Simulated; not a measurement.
# PrSb, PBE: a self-consistent calculation at fixed positions

Program: an electronic-structure code (development build), plane waves with its own PAW datasets. The cell is strained, with displaced atoms. It was generated, and needn't be a real material.

## Input

Lengths are in Å, energies in eV and positions fractional. Keys for the starting density, mixing and convergence are left out.

```yaml
crystal:
  lattice:
    - [-0.020375, 3.075696, 3.178696]
    - [3.162599, -0.004122, 3.162442]
    - [3.203721, 3.100565, -0.045244]
  atoms:
    - { symbol: Pr, position: [0.992342, 0.022422, 0.992014] }
    - { symbol: Sb, position: [0.501897, 0.526866, 0.491688] }
kpoints:
  mp_grid: { grid: [5, 5, 5], shift: [0.5, 0.5, 0.0] }
magnetization:
  spin_polarized: false
scf:
  occupations: { method: fermi_dirac }
  lower_state_search: "off"
hamiltonian:
  pseudopotentials: { kind: paw }
  xc: pbe
basis:
  ecutwfc: 420
```

## Result

- Free energy: -13420.7192 eV per cell, -6710.3596 eV per atom (its zero depends on the PAW datasets)
- Energy extrapolated to zero smearing: -13420.4767 eV per cell
- Valence electrons: 28
- k-points at the start of the run: 63
- Spin: not polarised

Electrons near each atom are the smooth valence density's integral over a sphere (radii in Å: Pr 1.40, Sb 1.40). The spheres may overlap, only waves up to 11 Å⁻¹ are summed, and the values aren't ionic charges.

| Atom | Electrons |
|---|---|
| Pr 1 | 10.40 |
| Sb 2 | 13.29 |

Long-wave Fourier components of the smooth valence density, as its integral over the cell times exp(-iG·r), in electrons:

| h k l | d, Å | Re | Im |
|---|---|---|---|
| 0 0 1 | 3.689 | -3.26 | -0.18 |
| 1 0 0 | 3.650 | -3.28 | 0.47 |
| 0 1 0 | 3.626 | -3.19 | 0.74 |
| 1 1 1 | 3.620 | -3.19 | 1.02 |
| 0 1 1 | 3.193 | 15.3 | -1.64 |
| 1 1 0 | 3.193 | 15.2 | -2.25 |
| 1 0 1 | 3.090 | 14.8 | 0.93 |
| 1 0 -1 | 2.280 | 10.2 | -0.44 |
| 1 2 1 | 2.236 | 9.59 | -2.55 |
| 0 1 -1 | 2.231 | 9.64 | -2.07 |
| 1 1 2 | 2.228 | 9.83 | -0.48 |
| 1 -1 0 | 2.213 | 9.61 | 1.62 |
| 2 1 1 | 2.210 | 9.67 | -0.90 |
| 1 1 -1 | 1.936 | -3.20 | 0.96 |

This state isn't known to be the ground state.
